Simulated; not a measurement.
# ScPt, PBE: a self-consistent calculation at fixed positions

Program: an electronic-structure code (development build), plane waves with its own PAW datasets. The cell is a known structure type with other elements put in, then strained and with its atoms displaced. It was generated, and needn't be a real material.

## Input

Lengths are in Å, energies in eV and positions fractional. Keys for the starting density, mixing and convergence are left out.

```yaml
crystal:
  lattice:
    - [3.325725, -0.043867, 0.042586]
    - [-0.043867, 3.313063, -0.093976]
    - [0.042586, -0.093976, 3.21522]
  atoms:
    - { symbol: Sc, position: [0.524972, 0.502748, 0.538673] }
    - { symbol: Pt, position: [0.982593, 0.926924, 0.051134] }
kpoints:
  mp_grid: { grid: [5, 5, 6], shift: [0.0, 0.5, 0.5] }
magnetization:
  spin_polarized: false
scf:
  occupations: { method: fermi_dirac }
  lower_state_search: "off"
hamiltonian:
  pseudopotentials: { kind: paw }
  xc: pbe
basis:
  ecutwfc: 420
```

## Result

- Free energy: -14661.0332 eV per cell, -7330.5166 eV per atom (its zero depends on the PAW datasets)
- Energy extrapolated to zero smearing: -14661.0045 eV per cell
- Valence electrons: 29
- k-points at the start of the run: 75
- Spin: not polarised

Electrons near each atom are the smooth valence density's integral over a sphere (radii in Å: Sc 1.40, Pt 1.40). The spheres may overlap, only waves up to 11 Å⁻¹ are summed, and the values aren't ionic charges.

| Atom | Electrons |
|---|---|
| Sc 1 | 9.75 |
| Pt 2 | 17.07 |

Long-wave Fourier components of the smooth valence density, as its integral over the cell times exp(-iG·r), in electrons:

| h k l | d, Å | Re | Im |
|---|---|---|---|
| 1 0 0 | 3.324 | 5.05 | 2.41 |
| 0 1 0 | 3.308 | 3.74 | 5.42 |
| 0 0 1 | 3.211 | 4.51 | -2.06 |
| 1 -1 0 | 2.375 | 12.8 | -3.54 |
| 0 1 -1 | 2.373 | 10.8 | 6.96 |
| 1 0 1 | 2.339 | 12.5 | -3.62 |
| 1 1 0 | 2.316 | 11.5 | 3.47 |
| 1 0 -1 | 2.281 | 11.9 | 3.69 |
| 0 1 1 | 2.241 | 12.1 | -0.15 |
| 1 -1 1 | 1.965 | 1.07 | -2.30 |
| 1 1 -1 | 1.899 | -0.19 | 4.16 |
| 1 1 1 | 1.858 | 1.95 | 2.81 |
| 1 -1 -1 | 1.858 | 1.82 | -0.53 |
| 2 0 0 | 1.662 | 7.05 | 0.04 |

This state isn't known to be the ground state.
